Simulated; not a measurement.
# OsHf, a composed functional: a self-consistent calculation at fixed positions

Program: an electronic-structure code (development build), plane waves with its own PAW datasets. The cell is a known structure type with other elements put in, at an estimated volume. It was generated, and needn't be a real material.

## Input

Lengths are in Å, energies in eV and positions fractional. Keys for the starting density, mixing and convergence are left out.

```yaml
crystal:
  lattice:
    - [3.24525677, 0.0, 0.0]
    - [0.0, 3.24525677, 0.0]
    - [0.0, 0.0, 3.24525677]
  atoms:
    - { symbol: Os, position: [0.5, 0.5, 0.5], spin: 2.0 }
    - { symbol: Hf, position: [0.0, 0.0, 0.0] }
kpoints:
  mp_grid: { grid: [3, 3, 3], shift: [0, 0, 0] }
magnetization:
  spin_polarized: true
scf:
  occupations: { method: fermi_dirac, width: 0.0555 }
hamiltonian:
  pseudopotentials: { kind: paw }
  xc:
    exchange: pbe
    correlation: pbe
    exx: { coeff: 0.126, omega: 0.198 }
basis:
  ecutwfc: 420
```

## Result

The hybrid ran on the mesh above. Its free energy and density were then corrected to a 6×6×6 mesh, by adding the change that a PBE run showed between the two meshes.

- Free energy: -27108.2054 eV per cell, -13554.1027 eV per atom (its zero depends on the PAW datasets)
- Valence electrons: 42
- k-points at the start of the run: 4
- Spin: collinear, with every site's spin moment under 0.01 μB

Electrons near each atom are the smooth valence density's integral over a sphere (radii in Å: Os 1.40, Hf 1.40). The spheres may overlap, only waves up to 11 Å⁻¹ are summed, and the values aren't ionic charges.

| Atom | Electrons |
|---|---|
| Os 1 | 14.96 |
| Hf 2 | 24.17 |

Long-wave Fourier components of the smooth valence density, as its integral over the cell times exp(-iG·r), in electrons:

| h k l | d, Å | Re | Im |
|---|---|---|---|
| 0 0 1 | 3.245 | 8.43 | 0.00 |
| 0 1 0 | 3.245 | 8.43 | 0.00 |
| 1 0 0 | 3.245 | 8.43 | 0.00 |
| 0 1 1 | 2.295 | 20.4 | 0.00 |
| 0 1 -1 | 2.295 | 20.4 | 0.00 |
| 1 0 1 | 2.295 | 20.4 | 0.00 |
| 1 0 -1 | 2.295 | 20.4 | 0.00 |
| 1 1 0 | 2.295 | 20.4 | 0.00 |
| 1 -1 0 | 2.295 | 20.4 | 0.00 |
| 1 1 1 | 1.874 | 6.80 | 0.00 |
| 1 1 -1 | 1.874 | 6.80 | 0.00 |
| 1 -1 1 | 1.874 | 6.80 | 0.00 |
| 1 -1 -1 | 1.874 | 6.80 | 0.00 |
| 0 0 2 | 1.623 | 12.1 | 0.00 |

This state isn't known to be the ground state.
